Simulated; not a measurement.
# Nb2O2Br2, a composed functional: a self-consistent calculation at fixed positions

Program: an electronic-structure code (development build), plane waves with its own PAW datasets. The cell is a known structure type with other elements put in, then strained and with its atoms displaced. It was generated, and needn't be a real material.

## Input

Lengths are in Å, energies in eV and positions fractional. Keys for the starting density, mixing and convergence are left out.

```yaml
crystal:
  lattice:
    - [3.85681, -0.047328, 0.013472]
    - [-0.039597, 3.224229, 0.00543]
    - [0.029156, 0.014045, 8.28137]
  atoms:
    - { symbol: Nb, position: [0.244046, 0.254805, 0.098666] }
    - { symbol: Nb, position: [0.742208, 0.711494, 0.896621] }
    - { symbol: O, position: [0.260965, 0.730375, 0.967743] }
    - { symbol: O, position: [0.730823, 0.282346, 0.039416] }
    - { symbol: Br, position: [0.251148, 0.743535, 0.316565] }
    - { symbol: Br, position: [0.747132, 0.246409, 0.678731] }
kpoints:
  mp_grid: { grid: [5, 6, 2], shift: [0.5, 0.0, 0.5] }
magnetization:
  spin_polarized: false
scf:
  occupations: { method: gaussian, width: 0.0201 }
  lower_state_search: "off"
hamiltonian:
  pseudopotentials: { kind: paw }
  xc: { exchange: r2scan, correlation: pbesol }
basis:
  ecutwfc: 500
```

## Result

- Free energy: -15880.4644 eV per cell, -2646.7441 eV per atom (its zero depends on the PAW datasets)
- Energy extrapolated to zero smearing: -15880.4637 eV per cell
- Valence electrons: 52
- k-points at the start of the run: 30
- Spin: not polarised

Electrons near each atom are the smooth valence density's integral over a sphere (radii in Å: Nb 1.40, O 0.95, Br 1.40). The spheres may overlap, only waves up to 11 Å⁻¹ are summed, and the values aren't ionic charges.

| Atom | Electrons |
|---|---|
| Nb 1 | 12.43 |
| Nb 2 | 12.41 |
| O 3 | 6.09 |
| O 4 | 6.09 |
| Br 5 | 6.41 |
| Br 6 | 6.42 |

Long-wave Fourier components of the smooth valence density, as its integral over the cell times exp(-iG·r), in electrons:

| h k l | d, Å | Re | Im |
|---|---|---|---|
| 0 0 1 | 8.281 | 24.9 | -0.04 |
| 0 0 2 | 4.141 | 8.81 | -0.42 |
| 1 0 0 | 3.856 | -1.14 | -0.02 |
| 1 0 1 | 3.505 | -14.8 | -0.67 |
| 1 0 -1 | 3.486 | 12.9 | 0.06 |
| 0 1 0 | 3.224 | -3.58 | -0.18 |
| 0 1 1 | 3.007 | -7.55 | -0.70 |
| 0 1 -1 | 3.000 | 1.80 | 0.47 |
| 1 0 2 | 2.832 | -5.30 | -0.82 |
| 1 0 -2 | 2.812 | 3.95 | -0.08 |
| 0 0 3 | 2.760 | 7.30 | -0.39 |
| 0 1 2 | 2.548 | -18.5 | -1.29 |
| 0 1 -2 | 2.539 | 15.3 | 0.78 |
| 1 -1 0 | 2.504 | -0.57 | -1.11 |

This state isn't known to be the ground state.
